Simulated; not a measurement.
# K4CdSi2, PBE: a self-consistent calculation at fixed positions

Program: an electronic-structure code (development build), plane waves with its own PAW datasets. The cell is a known structure type with other elements put in, then strained and with its atoms displaced. It was generated, and needn't be a real material.

## Input

Lengths are in Å, energies in eV and positions fractional. Keys for the starting density, mixing and convergence are left out.

```yaml
crystal:
  lattice:
    - [5.657578, 0.047181, 0.126074]
    - [-2.787929, 4.878644, -0.026852]
    - [-2.614188, 1.677096, 8.697438]
  atoms:
    - { symbol: K, position: [0.202046, 0.781247, 0.625054] }
    - { symbol: K, position: [0.803523, 0.198245, 0.382146] }
    - { symbol: K, position: [0.411454, 0.618595, 0.171889] }
    - { symbol: K, position: [0.610095, 0.396982, 0.830567] }
    - { symbol: Cd, position: [0.006932, 0.013679, 0.997385] }
    - { symbol: Si, position: [0.075871, 0.908582, 0.27039] }
    - { symbol: Si, position: [0.917743, 0.09016, 0.734057] }
kpoints:
  mp_grid: { grid: [4, 4, 2], shift: [0.5, 0.5, 0.0] }
magnetization:
  spin_polarized: false
scf:
  occupations: { method: methfessel_paxton, width: 0.0132 }
  lower_state_search: "off"
hamiltonian:
  pseudopotentials: { kind: paw }
  xc: pbe
basis:
  ecutwfc: 420
```

## Result

- Free energy: -15675.4198 eV per cell, -2239.3457 eV per atom (its zero depends on the PAW datasets)
- Energy extrapolated to zero smearing: -15675.4199 eV per cell
- Valence electrons: 64
- k-points at the start of the run: 16
- Spin: not polarised

Electrons near each atom are the smooth valence density's integral over a sphere (radii in Å: K 1.40, Cd 1.40, Si 1.40). The spheres may overlap, only waves up to 11 Å⁻¹ are summed, and the values aren't ionic charges.

| Atom | Electrons |
|---|---|
| K 1 | 7.87 |
| K 2 | 7.87 |
| K 3 | 7.85 |
| K 4 | 7.85 |
| Cd 5 | 19.03 |
| Si 6 | 3.14 |
| Si 7 | 3.22 |

Long-wave Fourier components of the smooth valence density, as its integral over the cell times exp(-iG·r), in electrons:

| h k l | d, Å | Re | Im |
|---|---|---|---|
| 0 0 1 | 8.741 | 14.1 | 0.53 |
| 1 0 0 | 4.888 | 14.9 | 0.04 |
| 0 1 0 | 4.805 | 14.3 | -0.70 |
| 1 -1 -1 | 4.755 | 14.2 | 0.50 |
| 0 1 1 | 4.613 | 9.98 | -1.80 |
| 1 -1 0 | 4.607 | 11.2 | 1.60 |
| 1 0 -1 | 4.546 | 8.25 | -1.10 |
| 0 0 2 | 4.370 | 5.23 | 0.75 |
| 1 0 1 | 4.032 | 7.53 | 0.18 |
| 0 1 -1 | 3.899 | 7.46 | -0.67 |
| 1 -1 -2 | 3.848 | 7.52 | -0.17 |
| 1 -1 1 | 3.623 | 34.6 | -0.61 |
| 0 1 2 | 3.607 | 34.3 | -1.22 |
| 1 0 -2 | 3.512 | 33.4 | -1.53 |

This state isn't known to be the ground state.
